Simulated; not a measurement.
# Rb2H6Si6, PBE: a self-consistent calculation at fixed positions

Program: an electronic-structure code (development build), plane waves with its own PAW datasets. The cell is a known structure type with other elements put in, then strained and with its atoms displaced. It was generated, and needn't be a real material.

## Input

Lengths are in Å, energies in eV and positions fractional. Keys for the starting density, mixing and convergence are left out.

```yaml
crystal:
  lattice:
    - [0.025575, 5.309108, 5.251611]
    - [4.911456, 0.20924, 5.067946]
    - [5.202255, 5.416242, -0.081559]
  atoms:
    - { symbol: Rb, position: [0.24757, 0.250817, 0.252331] }
    - { symbol: Rb, position: [0.74296, 0.74949, 0.750684] }
    - { symbol: H, position: [0.759844, 0.241577, 0.244975] }
    - { symbol: H, position: [0.242877, 0.759146, 0.243631] }
    - { symbol: H, position: [0.242684, 0.753497, 0.752405] }
    - { symbol: H, position: [0.751492, 0.243162, 0.757837] }
    - { symbol: H, position: [0.240859, 0.248133, 0.7571] }
    - { symbol: H, position: [0.759894, 0.755613, 0.24564] }
    - { symbol: Si, position: [0.872508, 0.127184, 0.132865] }
    - { symbol: Si, position: [0.124408, 0.877753, 0.122786] }
    - { symbol: Si, position: [0.127225, 0.866398, 0.876908] }
    - { symbol: Si, position: [0.866469, 0.132787, 0.879827] }
    - { symbol: Si, position: [0.127123, 0.126731, 0.873642] }
    - { symbol: Si, position: [0.872161, 0.868922, 0.129272] }
kpoints:
  mp_grid: { grid: [3, 3, 3], shift: [0.0, 0.5, 0.0] }
magnetization:
  spin_polarized: false
scf:
  occupations: { method: fermi_dirac, width: 0.0216 }
  lower_state_search: "off"
hamiltonian:
  pseudopotentials: { kind: paw }
  xc: pbe
basis:
  ecutwfc: 420
```

## Result

- Free energy: -10405.4012 eV per cell, -743.2429 eV per atom (its zero depends on the PAW datasets)
- Energy extrapolated to zero smearing: -10405.3914 eV per cell
- Valence electrons: 48
- k-points at the start of the run: 14
- Spin: not polarised

Electrons near each atom are the smooth valence density's integral over a sphere (radii in Å: Rb 1.40, H 0.66, Si 1.40). The spheres may overlap, only waves up to 11 Å⁻¹ are summed, and the values aren't ionic charges.

| Atom | Electrons |
|---|---|
| Rb 1 | 7.45 |
| Rb 2 | 7.45 |
| H 3 | 0.96 |
| H 4 | 0.87 |
| H 5 | 0.91 |
| H 6 | 0.87 |
| H 7 | 0.90 |
| H 8 | 0.93 |
| Si 9 | 6.19 |
| Si 10 | 6.14 |
| Si 11 | 6.08 |
| Si 12 | 5.90 |
| Si 13 | 6.04 |
| Si 14 | 6.04 |

Long-wave Fourier components of the smooth valence density, as its integral over the cell times exp(-iG·r), in electrons:

| h k l | d, Å | Re | Im |
|---|---|---|---|
| 0 0 1 | 6.151 | 12.9 | -0.22 |
| 1 1 1 | 6.015 | 13.0 | -0.08 |
| 1 0 0 | 5.979 | 12.4 | 0.11 |
| 0 1 0 | 5.698 | 12.2 | 0.01 |
| 1 0 1 | 5.250 | -0.45 | -0.53 |
| 1 1 0 | 5.194 | -0.70 | -0.24 |
| 0 1 1 | 5.032 | -0.76 | -0.17 |
| 1 1 2 | 3.751 | 12.7 | -0.01 |
| 2 1 1 | 3.733 | 12.5 | 0.48 |
| 1 0 -1 | 3.713 | 12.3 | 0.60 |
| 0 1 -1 | 3.652 | 12.4 | 0.31 |
| 1 -1 0 | 3.525 | 11.7 | 0.26 |
| 1 2 1 | 3.523 | 11.6 | 0.01 |
| 2 1 2 | 3.210 | 1.68 | -0.14 |

This state isn't known to be the ground state.
